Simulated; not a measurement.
# Ge2AgCoLa2, r2SCAN: a self-consistent calculation at fixed positions

Program: an electronic-structure code (development build), plane waves with its own PAW datasets. The cell is a crystal's, with a point defect. It was generated, and needn't be a real material.

## Input

Lengths are in Å, energies in eV and positions fractional. Keys for the starting density, mixing and convergence are left out.

```yaml
crystal:
  lattice:
    - [2.148357, 3.778559, 0.002398]
    - [-2.330109, 3.883494, -0.076734]
    - [0.137078, -0.074346, 7.89037]
  atoms:
    - { symbol: Ge, position: [0.323483, 0.33091, 0.45188] }
    - { symbol: Ge, position: [0.669696, 0.669389, 0.96164] }
    - { symbol: Ag, position: [0.321621, 0.326142, 0.999385] }
    - { symbol: Co, position: [0.665078, 0.666602, 0.503267] }
    - { symbol: La, position: [0.986838, 0.001487, 0.250145] }
    - { symbol: La, position: [0.013283, 0.000166, 0.752951] }
kpoints:
  mp_grid: { grid: [5, 5, 3], shift: [0.0, 0.0, 0.5] }
magnetization:
  spin_polarized: false
scf:
  occupations: { method: gaussian, width: 0.1419 }
  lower_state_search: "off"
hamiltonian:
  pseudopotentials: { kind: paw }
  xc: r2scan
basis:
  ecutwfc: 500
```

## Result

- Free energy: -33873.1564 eV per cell, -5645.5261 eV per atom (its zero depends on the PAW datasets)
- Energy extrapolated to zero smearing: -33873.1189 eV per cell
- Valence electrons: 86
- k-points at the start of the run: 38
- Spin: not polarised

Electrons near each atom are the smooth valence density's integral over a sphere (radii in Å: Ge 1.40, Ag 1.40, Co 1.39, La 1.40). The spheres may overlap, only waves up to 11 Å⁻¹ are summed, and the values aren't ionic charges.

| Atom | Electrons |
|---|---|
| Ge 1 | 13.06 |
| Ge 2 | 13.16 |
| Ag 3 | 18.32 |
| Co 4 | 16.44 |
| La 5 | 8.21 |
| La 6 | 8.21 |

Long-wave Fourier components of the smooth valence density, as its integral over the cell times exp(-iG·r), in electrons:

| h k l | d, Å | Re | Im |
|---|---|---|---|
| 0 0 1 | 7.886 | 1.95 | -0.39 |
| 0 0 2 | 3.943 | 36.3 | 11.4 |
| 0 1 0 | 3.943 | -13.1 | -0.90 |
| 1 1 0 | 3.827 | -16.5 | -0.89 |
| 1 0 0 | 3.786 | -12.6 | -1.23 |
| 0 1 -1 | 3.584 | 5.65 | -6.55 |
| 0 1 1 | 3.472 | -4.84 | -6.19 |
| 1 1 -1 | 3.468 | -7.10 | 5.66 |
| 1 0 1 | 3.440 | -3.95 | -6.19 |
| 1 1 1 | 3.419 | 4.35 | 6.18 |
| 1 0 -1 | 3.386 | 4.82 | -6.19 |
| 0 1 -2 | 2.845 | -28.1 | 4.78 |
| 1 1 -2 | 2.771 | -27.3 | 3.31 |
| 1 0 2 | 2.759 | -23.9 | -4.03 |

This state isn't known to be the ground state.
